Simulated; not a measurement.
# PbTiO3, r2SCAN +U: a self-consistent calculation at fixed positions

Program: an electronic-structure code (development build), plane waves with its own PAW datasets. The cell is a slab in vacuum. It was generated, and needn't be a real material.

## Input

Lengths are in Å, energies in eV and positions fractional. Keys for the starting density, mixing and convergence are left out.

```yaml
crystal:
  lattice:
    - [3.725286, 0.0, 0.0]
    - [0.205787, -3.759046, 0.0]
    - [0.0, 0.0, 15.567711]
  atoms:
    - { symbol: Pb, position: [0.979524, 0.98992, 0.178258] }
    - { symbol: Ti, position: [0.503074, 0.500059, 0.060368] }
    - { symbol: O, position: [0.501248, 0.507519, 0.212365] }
    - { symbol: O, position: [0.005509, 0.486809, 0.077608] }
    - { symbol: O, position: [0.520048, 0.995842, 0.078894] }
kpoints:
  mp_grid: { grid: [5, 5, 1], shift: [0.0, 0.5, 0.0] }
magnetization:
  spin_polarized: true
scf:
  occupations: { method: fermi_dirac }
hamiltonian:
  pseudopotentials: { kind: paw }
  xc: r2scan
  hubbard:
    projectors: all-electron-ortho-atomic
    sites: [{ species: Ti, l: d, u_eff: 4.37 }]
basis:
  ecutwfc: 500
```

## Result

- Free energy: -16128.5345 eV per cell, -3225.7069 eV per atom (its zero depends on the PAW datasets)
- Energy extrapolated to zero smearing: -16128.5124 eV per cell
- Valence electrons: 44
- k-points at the start of the run: 13
- Spin: collinear
- Total spin moment of the cell: about 0.0 μB

Electrons near each atom are the smooth valence density's integral over a sphere (radii in Å: Pb 1.40, Ti 1.40, O 0.95). The spheres may overlap, only waves up to 11 Å⁻¹ are summed, and the values aren't ionic charges. The spin moments are the program's own, from other spheres that don't overlap.

| Atom | Electrons | Spin moment, μB |
|---|---|---|
| Pb 1 | 11.90 | -0.01 |
| Ti 2 | 11.76 | 0.34 |
| O 3 | 5.47 | -0.48 |
| O 4 | 5.85 | -0.05 |
| O 5 | 5.84 | -0.05 |

Eigenvalues of the Hubbard occupation matrices (spin up; spin down):

- Ti 2 3d: 0.12 0.13 0.17 0.30 0.63; 0.11 0.12 0.14 0.15 0.29

Long-wave Fourier components of the smooth valence density, as its integral over the cell times exp(-iG·r), in electrons:

| h k l | d, Å | Re | Im |
|---|---|---|---|
| 0 0 1 | 15.568 | 28.6 | -28.1 |
| 0 0 2 | 7.784 | 1.28 | -29.6 |
| 0 0 3 | 5.189 | -9.19 | -13.2 |
| 0 0 4 | 3.892 | -2.59 | -4.79 |
| 0 1 0 | 3.759 | -4.21 | 0.52 |
| 1 0 0 | 3.720 | -4.23 | 1.79 |
| 0 1 1 | 3.654 | -4.18 | -0.06 |
| 0 1 -1 | 3.654 | -5.38 | 0.15 |
| 1 0 1 | 3.618 | -3.42 | 1.07 |
| 1 0 -1 | 3.618 | -6.02 | 1.02 |
| 0 1 2 | 3.385 | -6.18 | 0.27 |
| 0 1 -2 | 3.385 | -6.77 | -1.63 |
| 1 0 2 | 3.356 | -4.94 | 0.75 |
| 1 0 -2 | 3.356 | -7.55 | -1.39 |

This state isn't known to be the ground state.
